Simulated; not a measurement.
# BeH3, HSE06: a self-consistent calculation at fixed positions

Program: an electronic-structure code (development build), plane waves with its own PAW datasets. The cell is a crystal's, with a point defect. It was generated, and needn't be a real material.

## Input

Lengths are in Å, energies in eV and positions fractional. Keys for the starting density, mixing and convergence are left out.

```yaml
crystal:
  lattice:
    - [3.302845, 0.002813, -0.018559]
    - [0.002813, 3.228082, 0.018722]
    - [-0.018559, 0.018722, 3.381857]
  atoms:
    - { symbol: Be, position: [0.996921, 0.998763, 0.00532] }
    - { symbol: H, position: [0.993671, 0.954823, 0.491703] }
    - { symbol: H, position: [0.498002, 0.992513, 0.00472] }
    - { symbol: H, position: [0.995854, 0.466454, 0.005598] }
kpoints:
  mp_grid: { grid: [4, 4, 4], shift: [0, 0, 0] }
magnetization:
  spin_polarized: false
scf:
  occupations: { method: fermi_dirac }
hamiltonian:
  pseudopotentials: { kind: paw }
  xc: hse06
basis:
  ecutwfc: 420
```

## Result

The hybrid ran on the mesh above. Its free energy and density were then corrected to a 5×6×5 mesh, by adding the change that a PBE run showed between the two meshes.

- Free energy: -137.9513 eV per cell, -34.4878 eV per atom (its zero depends on the PAW datasets)
- Valence electrons: 5
- k-points at the start of the run: 36
- Spin: not polarised

Electrons near each atom are the smooth valence density's integral over a sphere (radii in Å: Be 1.31, H 0.66). The spheres may overlap, only waves up to 11 Å⁻¹ are summed, and the values aren't ionic charges.

| Atom | Electrons |
|---|---|
| Be 1 | 1.94 |
| H 2 | 0.58 |
| H 3 | 0.60 |
| H 4 | 0.62 |

Long-wave Fourier components of the smooth valence density, as its integral over the cell times exp(-iG·r), in electrons:

| h k l | d, Å | Re | Im |
|---|---|---|---|
| 0 0 1 | 3.381 | 1.36 | -0.12 |
| 1 0 0 | 3.303 | 1.30 | 0.05 |
| 0 1 0 | 3.228 | 1.23 | 0.05 |
| 1 0 -1 | 2.376 | -0.33 | 0.04 |
| 1 0 1 | 2.350 | -0.32 | -0.06 |
| 0 1 1 | 2.348 | -0.32 | -0.30 |
| 0 1 -1 | 2.322 | -0.33 | -0.21 |
| 1 1 0 | 2.311 | -0.38 | -0.02 |
| 1 -1 0 | 2.306 | -0.38 | 0.02 |
| 1 -1 -1 | 1.920 | -1.11 | 0.20 |
| 1 1 1 | 1.908 | -1.09 | -0.26 |
| 1 1 -1 | 1.907 | -1.10 | -0.24 |
| 1 -1 1 | 1.891 | -1.09 | 0.19 |
| 0 0 2 | 1.691 | 0.90 | -0.01 |

This state isn't known to be the ground state.
